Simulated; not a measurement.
# Li4Gd4Cl8, PBE: a self-consistent calculation at fixed positions

Program: an electronic-structure code (development build), plane waves with its own PAW datasets. The cell is a known structure type with other elements put in, at an estimated volume. It was generated, and needn't be a real material.

## Input

Lengths are in Å, energies in eV and positions fractional. Keys for the starting density, mixing and convergence are left out.

```yaml
crystal:
  lattice:
    - [7.466141, 0.0, 0.0]
    - [0.0, 7.412082, 0.0]
    - [-3.694556, 0.0, 6.60521]
  atoms:
    - { symbol: Li, position: [0.25, 0.625, 0.0] }
    - { symbol: Li, position: [0.75, 0.125, 0.5] }
    - { symbol: Li, position: [0.75, 0.375, 0.0] }
    - { symbol: Li, position: [0.25, 0.875, 0.5] }
    - { symbol: Gd, position: [0.25, 0.125, 0.0] }
    - { symbol: Gd, position: [0.75, 0.625, 0.5] }
    - { symbol: Gd, position: [0.75, 0.875, 0.0] }
    - { symbol: Gd, position: [0.25, 0.375, 0.5] }
    - { symbol: Cl, position: [0.0, 0.15, 0.2] }
    - { symbol: Cl, position: [0.0, 0.65, 0.3] }
    - { symbol: Cl, position: [0.0, 0.85, 0.8] }
    - { symbol: Cl, position: [0.0, 0.35, 0.7] }
    - { symbol: Cl, position: [0.45, 0.1, 0.75] }
    - { symbol: Cl, position: [0.55, 0.6, 0.75] }
    - { symbol: Cl, position: [0.55, 0.9, 0.25] }
    - { symbol: Cl, position: [0.45, 0.4, 0.25] }
kpoints:
  mp_grid: { grid: [3, 3, 3], shift: [0.5, 0.5, 0.0] }
magnetization:
  spin_polarized: false
scf:
  occupations: { method: fermi_dirac, width: 0.0452 }
  lower_state_search: "off"
hamiltonian:
  pseudopotentials: { kind: paw }
  xc: pbe
basis:
  ecutwfc: 420
```

## Result

- Free energy: -46776.9768 eV per cell, -2923.5611 eV per atom (its zero depends on the PAW datasets)
- Energy extrapolated to zero smearing: -46776.5047 eV per cell
- Valence electrons: 140
- k-points at the start of the run: 10
- Spin: not polarised

Electrons near each atom are the smooth valence density's integral over a sphere (radii in Å: Li 1.40, Gd 1.40, Cl 1.28). The spheres may overlap, only waves up to 11 Å⁻¹ are summed, and the values aren't ionic charges.

| Atom | Electrons |
|---|---|
| Li 1 | 2.55 |
| Li 2 | 2.55 |
| Li 3 | 2.55 |
| Li 4 | 2.55 |
| Gd 5 | 16.02 |
| Gd 6 | 16.02 |
| Gd 7 | 16.02 |
| Gd 8 | 16.02 |
| Cl 9 | 6.31 |
| Cl 10 | 6.31 |
| Cl 11 | 6.31 |
| Cl 12 | 6.31 |
| Cl 13 | 6.31 |
| Cl 14 | 6.31 |
| Cl 15 | 6.31 |
| Cl 16 | 6.31 |

Long-wave Fourier components of the smooth valence density, as its integral over the cell times exp(-iG·r), in electrons:

| h k l | d, Å | Re | Im |
|---|---|---|---|
| 1 0 0 | 6.516 | 1.13 | 0.00 |
| 0 1 1 | 4.931 | 38.0 | 0.00 |
| 0 1 -1 | 4.931 | 38.0 | 0.00 |
| 1 1 0 | 4.894 | -37.9 | 0.00 |
| 1 -1 0 | 4.894 | 37.9 | 0.00 |
| 1 1 -1 | 4.880 | -1.41 | 0.00 |
| 1 -1 -1 | 4.880 | -1.41 | 0.00 |
| 1 0 -2 | 3.783 | 2.49 | 0.00 |
| 1 1 1 | 3.383 | 7.13 | 0.00 |
| 1 -1 1 | 3.383 | 7.13 | 0.00 |
| 1 1 -2 | 3.370 | -16.9 | 0.00 |
| 1 -1 -2 | 3.370 | 16.9 | 0.00 |
| 2 1 -1 | 3.334 | -16.8 | 0.00 |
| 2 -1 -1 | 3.334 | -16.8 | 0.00 |

This state isn't known to be the ground state.
